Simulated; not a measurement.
# CaCsC2O6, r2SCAN: a self-consistent calculation at fixed positions

Program: an electronic-structure code (development build), plane waves with its own PAW datasets. The cell is disordered. It was generated, and needn't be a real material.

## Input

Lengths are in Å, energies in eV and positions fractional. Keys for the starting density, mixing and convergence are left out.

```yaml
crystal:
  lattice:
    - [5.856989, -0.307448, -0.159861]
    - [-0.071581, 4.840387, -0.622526]
    - [-0.488727, 0.904166, 5.023203]
  atoms:
    - { symbol: Ca, position: [0.500076, 0.570005, 0.642223] }
    - { symbol: Cs, position: [0.418808, 0.065779, 0.130513] }
    - { symbol: C, position: [0.848838, 0.885521, 0.564905] }
    - { symbol: C, position: [0.720429, 0.584551, 0.238073] }
    - { symbol: O, position: [0.017665, 0.633064, 0.413543] }
    - { symbol: O, position: [0.999507, 0.701103, 0.058643] }
    - { symbol: O, position: [0.948951, 0.551851, 0.740877] }
    - { symbol: O, position: [0.022778, 0.28052, 0.333369] }
    - { symbol: O, position: [0.858878, 0.365712, 0.024199] }
    - { symbol: O, position: [0.082383, 0.144052, 0.662137] }
kpoints:
  mp_grid: { grid: [3, 4, 4], shift: [0.0, 0.0, 0.5] }
magnetization:
  spin_polarized: false
scf:
  occupations: { method: fermi_dirac }
  lower_state_search: "off"
hamiltonian:
  pseudopotentials: { kind: paw }
  xc: r2scan
basis:
  ecutwfc: 500
```

## Result

- Free energy: -11393.0226 eV per cell, -1139.3023 eV per atom (its zero depends on the PAW datasets)
- Energy extrapolated to zero smearing: -11392.9199 eV per cell
- Valence electrons: 63
- k-points at the start of the run: 24
- Spin: not polarised

Electrons near each atom are the smooth valence density's integral over a sphere (radii in Å: Ca 1.40, Cs 1.40, C 1.06, O 0.95). The spheres may overlap, only waves up to 11 Å⁻¹ are summed, and the values aren't ionic charges.

| Atom | Electrons |
|---|---|
| Ca 1 | 8.33 |
| Cs 2 | 6.73 |
| C 3 | 3.19 |
| C 4 | 3.26 |
| O 5 | 5.46 |
| O 6 | 5.39 |
| O 7 | 5.42 |
| O 8 | 5.40 |
| O 9 | 5.43 |
| O 10 | 5.41 |

Long-wave Fourier components of the smooth valence density, as its integral over the cell times exp(-iG·r), in electrons:

| h k l | d, Å | Re | Im |
|---|---|---|---|
| 1 0 0 | 5.807 | 17.8 | 4.95 |
| 0 0 1 | 5.078 | -3.49 | -0.61 |
| 0 1 0 | 4.866 | -13.1 | 1.80 |
| 1 0 -1 | 4.092 | -1.94 | 3.98 |
| 1 -1 0 | 3.839 | -1.59 | -6.30 |
| 1 1 0 | 3.630 | -8.49 | -8.75 |
| 1 0 1 | 3.601 | -0.76 | 0.73 |
| 0 1 1 | 3.592 | -0.38 | -5.02 |
| 0 1 -1 | 3.440 | 3.58 | 0.46 |
| 1 -1 -1 | 3.255 | -7.57 | -16.7 |
| 1 1 -1 | 3.022 | -4.32 | -5.52 |
| 2 0 0 | 2.904 | 20.8 | 3.71 |
| 1 -1 1 | 2.901 | -13.5 | -0.57 |
| 1 1 1 | 2.888 | -0.89 | 5.72 |

This state isn't known to be the ground state.
